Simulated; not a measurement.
# Pb2F2Cl2, r2SCAN: a self-consistent calculation at fixed positions

Program: an electronic-structure code (development build), plane waves with its own PAW datasets. The cell is a crystal's, with a point defect. It was generated, and needn't be a real material.

## Input

Lengths are in Å, energies in eV and positions fractional. Keys for the starting density, mixing and convergence are left out.

```yaml
crystal:
  lattice:
    - [4.020312, 0.16907, 0.035882]
    - [0.16907, 3.96744, 0.113886]
    - [0.063254, 0.200762, 7.055362]
  atoms:
    - { symbol: Pb, position: [0.977453, 0.460154, 0.21839] }
    - { symbol: F, position: [0.491618, 0.995043, 0.788369] }
    - { symbol: Cl, position: [0.04755, 0.553572, 0.666993] }
    - { symbol: Cl, position: [0.468055, 0.986843, 0.342932] }
    - { symbol: Pb, position: [0.430791, 0.559828, 0.960359] }
    - { symbol: F, position: [0.061321, 0.998266, 0.011971] }
kpoints:
  mp_grid: { grid: [5, 5, 3], shift: [0.0, 0.5, 0.0] }
magnetization:
  spin_polarized: false
scf:
  occupations: { method: fermi_dirac }
  lower_state_search: "off"
hamiltonian:
  pseudopotentials: { kind: paw }
  xc: r2scan
basis:
  ecutwfc: 500
```

## Result

- Free energy: -27629.5434 eV per cell, -4604.9239 eV per atom (its zero depends on the PAW datasets)
- Energy extrapolated to zero smearing: -27629.5431 eV per cell
- Valence electrons: 56
- k-points at the start of the run: 38
- Spin: not polarised

Electrons near each atom are the smooth valence density's integral over a sphere (radii in Å: Pb 1.40, F 0.96, Cl 1.28). The spheres may overlap, only waves up to 11 Å⁻¹ are summed, and the values aren't ionic charges.

| Atom | Electrons |
|---|---|
| Pb 1 | 11.98 |
| F 2 | 6.73 |
| Cl 3 | 6.19 |
| Cl 4 | 6.23 |
| Pb 5 | 12.12 |
| F 6 | 6.75 |

Long-wave Fourier components of the smooth valence density, as the integral over the cell of the density times exp(-iG·r), in electrons:

| h k l | d, Å | Re | Im |
|---|---|---|---|
| 0 0 1 | 7.046 | 15.8 | -2.42 |
| 1 0 0 | 4.009 | 0.17 | -7.63 |
| 0 1 0 | 3.952 | -5.09 | 3.25 |
| 0 1 1 | 3.533 | -6.39 | 6.37 |
| 0 0 2 | 3.523 | -3.67 | 2.51 |
| 1 0 1 | 3.506 | 0.96 | -13.6 |
| 1 0 -1 | 3.463 | -4.05 | 4.77 |
| 0 1 -1 | 3.367 | 1.50 | -2.85 |
| 1 1 0 | 2.940 | -5.83 | -3.63 |
| 1 1 1 | 2.765 | 7.18 | 0.18 |
| 0 1 2 | 2.706 | -0.04 | 9.42 |
| 1 -1 0 | 2.704 | -8.26 | 2.95 |
| 1 0 2 | 2.665 | -1.07 | -17.7 |
| 1 1 -1 | 2.665 | 15.8 | -4.96 |

This state isn't known to be the ground state.
